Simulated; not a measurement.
# B15, LDA: a self-consistent calculation at fixed positions

Program: an electronic-structure code (development build), plane waves with its own PAW datasets. The cell matches entry 9017472 of the Crystallography Open Database, at 0.994 times its volume per atom.

## Input

Lengths are in Å, energies in eV and positions fractional. Keys for the starting density, mixing and convergence are left out.

```yaml
crystal:
  lattice:
    - [2.79114113, 1.61146738, 4.01676842]
    - [-2.79114113, 1.61146738, 4.01676842]
    - [0.0, -3.22293475, 4.01676842]
  atoms:
    - { symbol: B, position: [0.5, 0.5, 0.5] }
    - { symbol: B, position: [0.8039, 0.3161, 0.8039] }
    - { symbol: B, position: [0.8039, 0.8039, 0.3161] }
    - { symbol: B, position: [0.3161, 0.8039, 0.8039] }
    - { symbol: B, position: [0.1961, 0.6839, 0.1961] }
    - { symbol: B, position: [0.6839, 0.1961, 0.1961] }
    - { symbol: B, position: [0.1961, 0.1961, 0.6839] }
    - { symbol: B, position: [0.006, 0.3295, 0.006] }
    - { symbol: B, position: [0.006, 0.006, 0.3295] }
    - { symbol: B, position: [0.3295, 0.006, 0.006] }
    - { symbol: B, position: [0.994, 0.6705, 0.994] }
    - { symbol: B, position: [0.6705, 0.994, 0.994] }
    - { symbol: B, position: [0.994, 0.994, 0.6705] }
    - { symbol: B, position: [0.6192, 0.6192, 0.6192] }
    - { symbol: B, position: [0.3808, 0.3808, 0.3808] }
kpoints:
  mp_grid: { grid: [4, 4, 4], shift: [0.0, 0.0, 0.0] }
magnetization:
  spin_polarized: false
scf:
  occupations: { method: fermi_dirac }
hamiltonian:
  pseudopotentials: { kind: paw }
  xc: lda
basis:
  ecutwfc: 420
```

## Result

- Free energy: -2241.6085 eV per cell, -149.4406 eV per atom (its zero depends on the PAW datasets)
- Energy extrapolated to zero smearing: -2241.5325 eV per cell
- Valence electrons: 45
- k-points at the start of the run: 13
- Spin: not polarised

Electrons near each atom are the smooth valence density's integral over a sphere (radii in Å: B 1.15). The spheres may overlap, only waves up to 11 Å⁻¹ are summed, and the values aren't ionic charges.

| Atom | Electrons |
|---|---|
| B 1 | 3.34 |
| B 2 | 3.69 |
| B 3 | 3.69 |
| B 4 | 3.69 |
| B 5 | 3.69 |
| B 6 | 3.69 |
| B 7 | 3.69 |
| B 8 | 3.51 |
| B 9 | 3.51 |
| B 10 | 3.51 |
| B 11 | 3.51 |
| B 12 | 3.51 |
| B 13 | 3.51 |
| B 14 | 4.09 |
| B 15 | 4.09 |

Long-wave Fourier components of the smooth valence density, as its integral over the cell times exp(-iG·r), in electrons:

| h k l | d, Å | Re | Im |
|---|---|---|---|
| 1 0 0 | 4.487 | 2.23 | 0.00 |
| 0 0 1 | 4.487 | 2.23 | 0.00 |
| 0 1 0 | 4.487 | 2.23 | 0.00 |
| 1 1 1 | 4.017 | 4.73 | 0.00 |
| 1 0 1 | 3.771 | 4.40 | 0.00 |
| 1 1 0 | 3.771 | 4.40 | 0.00 |
| 0 1 1 | 3.771 | 4.40 | 0.00 |
| 1 0 -1 | 2.791 | 1.69 | 0.00 |
| 0 1 -1 | 2.791 | 1.69 | 0.00 |
| 1 -1 0 | 2.791 | 1.69 | 0.00 |
| 1 1 2 | 2.557 | -5.33 | 0.00 |
| 2 1 1 | 2.557 | -5.33 | 0.00 |
| 1 2 1 | 2.557 | -5.33 | 0.00 |
| 1 -1 -1 | 2.370 | -6.87 | 0.00 |

This state isn't known to be the ground state.
